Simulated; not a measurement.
# TeZrBi, a composed functional: a self-consistent calculation at fixed positions

Program: an electronic-structure code (development build), plane waves with its own PAW datasets. The cell is a known structure type with other elements put in, at an estimated volume. It was generated, and needn't be a real material.

## Input

Lengths are in Å, energies in eV and positions fractional. Keys for the starting density, mixing and convergence are left out.

```yaml
crystal:
  lattice:
    - [3.999626, 0.0, 0.0]
    - [-1.999813, 3.463781, 0.0]
    - [0.0, 0.0, 6.290253]
  atoms:
    - { symbol: Te, position: [0.6667, 0.3333, 0.4227] }
    - { symbol: Zr, position: [0.3333, 0.6667, 0.7214] }
    - { symbol: Bi, position: [0.0, 0.0, 0.0] }
kpoints:
  mp_grid: { grid: [5, 5, 3], shift: [0.0, 0.0, 0.5] }
magnetization:
  spin_polarized: false
scf:
  occupations: { method: cold, width: 0.0978 }
  lower_state_search: "off"
hamiltonian:
  pseudopotentials: { kind: paw }
  xc: { exchange: pbe, correlation: pbe }
basis:
  ecutwfc: 420
```

## Result

- Free energy: -23561.3445 eV per cell, -7853.7815 eV per atom (its zero depends on the PAW datasets)
- Energy extrapolated to zero smearing: -23561.3446 eV per cell
- Valence electrons: 43
- k-points at the start of the run: 24
- Spin: not polarised

Electrons near each atom are the smooth valence density's integral over a sphere (radii in Å: Te 1.40, Zr 1.40, Bi 1.40). The spheres may overlap, only waves up to 11 Å⁻¹ are summed, and the values aren't ionic charges.

| Atom | Electrons |
|---|---|
| Te 1 | 14.11 |
| Zr 2 | 9.99 |
| Bi 3 | 12.95 |

Long-wave Fourier components of the smooth valence density, as its integral over the cell times exp(-iG·r), in electrons:

| h k l | d, Å | Re | Im |
|---|---|---|---|
| 0 0 1 | 6.290 | -1.36 | 3.26 |
| 0 1 0 | 3.464 | 0.41 | -3.20 |
| 1 0 0 | 3.464 | 0.41 | 3.20 |
| 1 -1 0 | 3.464 | 0.40 | -3.20 |
| 0 0 2 | 3.145 | 8.06 | 5.90 |
| 0 1 1 | 3.034 | 3.83 | 5.65 |
| 0 1 -1 | 3.034 | 21.5 | 7.03 |
| 1 0 1 | 3.034 | 21.5 | -7.03 |
| 1 0 -1 | 3.034 | 3.83 | -5.65 |
| 1 -1 1 | 3.034 | 3.84 | 5.65 |
| 1 -1 -1 | 3.034 | 21.5 | 7.03 |
| 0 1 2 | 2.329 | 12.0 | -9.15 |
| 0 1 -2 | 2.329 | -0.88 | -4.68 |
| 1 0 2 | 2.329 | -0.88 | 4.68 |

This state isn't known to be the ground state.
